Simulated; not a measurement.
# Si2N2Sr, PBE: a self-consistent calculation at fixed positions

Program: an electronic-structure code (development build), plane waves with its own PAW datasets. The cell is a known structure type with other elements put in, at an estimated volume. It was generated, and needn't be a real material.

## Input

Lengths are in Å, energies in eV and positions fractional. Keys for the starting density, mixing and convergence are left out.

```yaml
crystal:
  lattice:
    - [0.0, 3.97049, 0.0]
    - [3.97049, 0.0, 0.0]
    - [1.985245, 1.985245, -4.750085]
  atoms:
    - { symbol: Si, position: [0.389, 0.389, 0.222] }
    - { symbol: Si, position: [0.611, 0.611, 0.778] }
    - { symbol: "N", position: [0.75, 0.25, 0.5] }
    - { symbol: "N", position: [0.25, 0.75, 0.5] }
    - { symbol: Sr, position: [0.0, 0.0, 0.0] }
kpoints:
  mp_grid: { grid: [5, 5, 4], shift: [0.0, 0.0, 0.0] }
magnetization:
  spin_polarized: false
scf:
  occupations: { method: fermi_dirac, width: 0.0175 }
  lower_state_search: "off"
hamiltonian:
  pseudopotentials: { kind: paw }
  xc: pbe
basis:
  ecutwfc: 420
```

## Result

- Free energy: -5579.3615 eV per cell, -1115.8723 eV per atom (its zero depends on the PAW datasets)
- Energy extrapolated to zero smearing: -5579.3587 eV per cell
- Valence electrons: 28
- k-points at the start of the run: 33
- Spin: not polarised

Electrons near each atom are the smooth valence density's integral over a sphere (radii in Å: Si 1.40, N 1.02, Sr 1.40). The spheres may overlap, only waves up to 11 Å⁻¹ are summed, and the values aren't ionic charges.

| Atom | Electrons |
|---|---|
| Si 1 | 3.40 |
| Si 2 | 3.40 |
| N 3 | 4.47 |
| N 4 | 4.47 |
| Sr 5 | 8.21 |

Long-wave Fourier components of the smooth valence density, as its integral over the cell times exp(-iG·r), in electrons:

| h k l | d, Å | Re | Im |
|---|---|---|---|
| 0 0 1 | 4.750 | -0.64 | 0.00 |
| 0 1 0 | 3.663 | 3.14 | 0.00 |
| 0 1 1 | 3.663 | 3.14 | 0.00 |
| 1 0 0 | 3.663 | 3.14 | 0.00 |
| 1 0 1 | 3.663 | 3.14 | 0.00 |
| 1 1 1 | 2.808 | -0.47 | 0.00 |
| 1 -1 0 | 2.808 | -0.47 | 0.00 |
| 0 1 2 | 2.476 | 3.80 | 0.00 |
| 0 1 -1 | 2.476 | 3.80 | 0.00 |
| 1 0 2 | 2.476 | 3.80 | 0.00 |
| 1 0 -1 | 2.476 | 3.80 | 0.00 |
| 1 1 0 | 2.417 | 9.01 | 0.00 |
| 1 1 2 | 2.417 | 9.00 | 0.00 |
| 1 -1 1 | 2.417 | 9.00 | 0.00 |

This state isn't known to be the ground state.
